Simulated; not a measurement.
# Al2HgSe4, LDA: a self-consistent calculation at fixed positions

Program: an electronic-structure code (development build), plane waves with its own PAW datasets. The cell is strained, with displaced atoms. It was generated, and needn't be a real material.

## Input

Lengths are in Å, energies in eV and positions fractional. Keys for the starting density, mixing and convergence are left out.

```yaml
crystal:
  lattice:
    - [-0.041931, 5.785459, 0.010995]
    - [5.695837, -0.041931, -0.00677]
    - [2.833322, 2.86142, -5.437956]
  atoms:
    - { symbol: Al, position: [0.693382, 0.249262, 0.528422] }
    - { symbol: Hg, position: [0.948011, 0.013765, 0.985693] }
    - { symbol: Se, position: [0.395124, 0.439695, 0.673129] }
    - { symbol: Se, position: [0.615935, 0.151465, 0.264747] }
    - { symbol: Se, position: [0.848915, 0.804618, 0.767079] }
    - { symbol: Se, position: [0.121302, 0.619279, 0.308158] }
    - { symbol: Al, position: [0.510779, 0.479709, 0.02208] }
kpoints:
  mp_grid: { grid: [4, 4, 4], shift: [0.0, 0.0, 0.0] }
magnetization:
  spin_polarized: false
scf:
  occupations: { method: fermi_dirac }
  lower_state_search: "off"
hamiltonian:
  pseudopotentials: { kind: paw }
  xc: lda
basis:
  ecutwfc: 420
```

## Result

- Free energy: -36083.6474 eV per cell, -5154.8068 eV per atom (its zero depends on the PAW datasets)
- Energy extrapolated to zero smearing: -36083.6469 eV per cell
- Valence electrons: 90
- k-points at the start of the run: 36
- Spin: not polarised

Electrons near each atom are the smooth valence density's integral over a sphere (radii in Å: Al 1.40, Hg 1.40, Se 1.40). The spheres may overlap, only waves up to 11 Å⁻¹ are summed, and the values aren't ionic charges.

| Atom | Electrons |
|---|---|
| Al 1 | 2.36 |
| Hg 2 | 18.64 |
| Se 3 | 15.09 |
| Se 4 | 15.35 |
| Se 5 | 15.21 |
| Se 6 | 14.89 |
| Al 7 | 2.43 |

Long-wave Fourier components of the smooth valence density, as its integral over the cell times exp(-iG·r), in electrons:

| h k l | d, Å | Re | Im |
|---|---|---|---|
| 0 0 1 | 5.440 | 5.62 | 0.84 |
| 1 0 0 | 5.116 | 10.5 | 9.33 |
| 1 0 1 | 5.100 | 13.9 | 12.4 |
| 0 1 1 | 5.051 | 13.9 | -2.15 |
| 0 1 0 | 5.041 | 4.68 | 2.91 |
| 1 -1 0 | 4.088 | 13.3 | 2.78 |
| 1 1 1 | 4.029 | 15.0 | -7.26 |
| 1 -1 -1 | 3.275 | 17.1 | -39.9 |
| 1 -1 1 | 3.262 | 12.0 | 47.4 |
| 1 1 0 | 3.239 | 13.9 | 45.3 |
| 1 1 2 | 3.236 | 12.1 | -35.7 |
| 1 0 -1 | 3.078 | 17.6 | 9.41 |
| 1 0 2 | 3.068 | 7.77 | 12.7 |
| 0 1 2 | 3.062 | 4.94 | 1.39 |

This state isn't known to be the ground state.
